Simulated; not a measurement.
# SrP4Sb2, r2SCAN: a self-consistent calculation at fixed positions

Program: an electronic-structure code (development build), plane waves with its own PAW datasets. The cell is a known structure type with other elements put in, at an estimated volume. It was generated, and needn't be a real material.

## Input

Lengths are in Å, energies in eV and positions fractional. Keys for the starting density, mixing and convergence are left out.

```yaml
crystal:
  lattice:
    - [4.623378, 0.0, 0.0]
    - [-2.311689, 4.003966, 0.0]
    - [0.0, -2.669307, 8.137043]
  atoms:
    - { symbol: Sr, position: [0.0, 0.0, 0.0] }
    - { symbol: P, position: [0.14193, 0.28386, 0.42579] }
    - { symbol: P, position: [0.85807, 0.71614, 0.57421] }
    - { symbol: P, position: [0.43502, 0.87004, 0.30506] }
    - { symbol: P, position: [0.56498, 0.12996, 0.69494] }
    - { symbol: Sb, position: [0.25457, 0.50914, 0.76371] }
    - { symbol: Sb, position: [0.74543, 0.49086, 0.23629] }
kpoints:
  mp_grid: { grid: [5, 5, 3], shift: [0.0, 0.0, 0.0] }
magnetization:
  spin_polarized: false
scf:
  occupations: { method: fermi_dirac }
  lower_state_search: "off"
hamiltonian:
  pseudopotentials: { kind: paw }
  xc: r2scan
basis:
  ecutwfc: 500
```

## Result

- Free energy: -19587.4979 eV per cell, -2798.2140 eV per atom (its zero depends on the PAW datasets)
- Energy extrapolated to zero smearing: -19587.4599 eV per cell
- Valence electrons: 60
- k-points at the start of the run: 24
- Spin: not polarised

Electrons near each atom are the smooth valence density's integral over a sphere (radii in Å: Sr 1.40, P 1.39, Sb 1.40). The spheres may overlap, only waves up to 11 Å⁻¹ are summed, and the values aren't ionic charges.

| Atom | Electrons |
|---|---|
| Sr 1 | 8.06 |
| P 2 | 4.21 |
| P 3 | 4.21 |
| P 4 | 4.30 |
| P 5 | 4.30 |
| Sb 6 | 13.16 |
| Sb 7 | 13.16 |

Long-wave Fourier components of the smooth valence density, as its integral over the cell times exp(-iG·r), in electrons:

| h k l | d, Å | Re | Im |
|---|---|---|---|
| 0 0 1 | 8.137 | 0.33 | 0.00 |
| 0 0 2 | 4.069 | -16.3 | 0.00 |
| 1 0 0 | 3.951 | 3.68 | 0.00 |
| 1 -1 0 | 3.951 | 3.68 | 0.00 |
| 0 1 -1 | 3.951 | 3.69 | 0.00 |
| 0 1 0 | 3.804 | -12.7 | 0.00 |
| 1 0 -1 | 3.804 | -12.7 | 0.00 |
| 1 -1 1 | 3.804 | -12.7 | 0.00 |
| 1 0 1 | 3.348 | 20.1 | 0.00 |
| 1 -1 -1 | 3.348 | 20.1 | 0.00 |
| 0 1 -2 | 3.348 | 20.1 | 0.00 |
| 0 1 1 | 3.096 | 2.86 | 0.00 |
| 1 0 -2 | 3.096 | 2.86 | 0.00 |
| 1 -1 2 | 3.096 | 2.86 | 0.00 |

This state isn't known to be the ground state.
